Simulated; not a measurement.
# OK, PBE: a self-consistent calculation at fixed positions

Program: an electronic-structure code (development build), plane waves with its own PAW datasets. The system is an isolated atom, molecule or cluster in a periodic box.

## Input

Lengths are in Å, energies in eV and positions fractional. Keys for the starting density, mixing and convergence are left out.

```yaml
crystal:
  lattice:
    - [8.828402, 0.0, 0.0]
    - [0.0, 8.296017, 0.0]
    - [0.0, 0.0, 9.813066]
  atoms:
    - { symbol: O, position: [0.936047, 0.221515, 0.518656] }
    - { symbol: K, position: [0.064655, 0.868554, 0.609407] }
kpoints:
  mp_grid: { grid: [1, 1, 1], shift: [0.0, 0.0, 0.0] }
magnetization:
  spin_polarized: false
scf:
  occupations: { method: fermi_dirac }
  lower_state_search: "off"
hamiltonian:
  pseudopotentials: { kind: paw }
  xc: pbe
basis:
  ecutwfc: 420
```

## Result

- Free energy: -2100.9038 eV per cell, -1050.4519 eV per atom (its zero depends on the PAW datasets)
- Energy extrapolated to zero smearing: -2100.7721 eV per cell
- Valence electrons: 15
- k-points at the start of the run: 1
- Spin: not polarised

Electrons near each atom are the smooth valence density's integral over a sphere (radii in Å: O 0.95, K 1.40). The spheres may overlap, only waves up to 11 Å⁻¹ are summed, and the values aren't ionic charges.

| Atom | Electrons |
|---|---|
| O 1 | 5.25 |
| K 2 | 7.75 |

Long-wave Fourier components of the smooth valence density, as its integral over the cell times exp(-iG·r), in electrons:

| h k l | d, Å | Re | Im |
|---|---|---|---|
| 0 0 1 | 9.813 | -12.5 | 5.72 |
| 1 0 0 | 8.828 | 13.0 | -0.54 |
| 0 1 0 | 8.296 | 6.36 | -0.71 |
| 1 0 1 | 6.563 | -9.29 | 4.83 |
| 1 0 -1 | 6.563 | -12.4 | -5.09 |
| 0 1 1 | 6.335 | -7.61 | 5.10 |
| 0 1 -1 | 6.335 | -2.27 | -1.44 |
| 1 1 0 | 6.046 | 9.92 | -2.12 |
| 1 -1 0 | 6.046 | 1.13 | -0.87 |
| 1 1 1 | 5.147 | -9.24 | 7.00 |
| 1 1 -1 | 5.147 | -6.82 | -1.76 |
| 1 -1 1 | 5.147 | 2.88 | 0.71 |
| 1 -1 -1 | 5.147 | -4.00 | -1.90 |
| 0 0 2 | 4.907 | 6.84 | -8.01 |

This state isn't known to be the ground state.
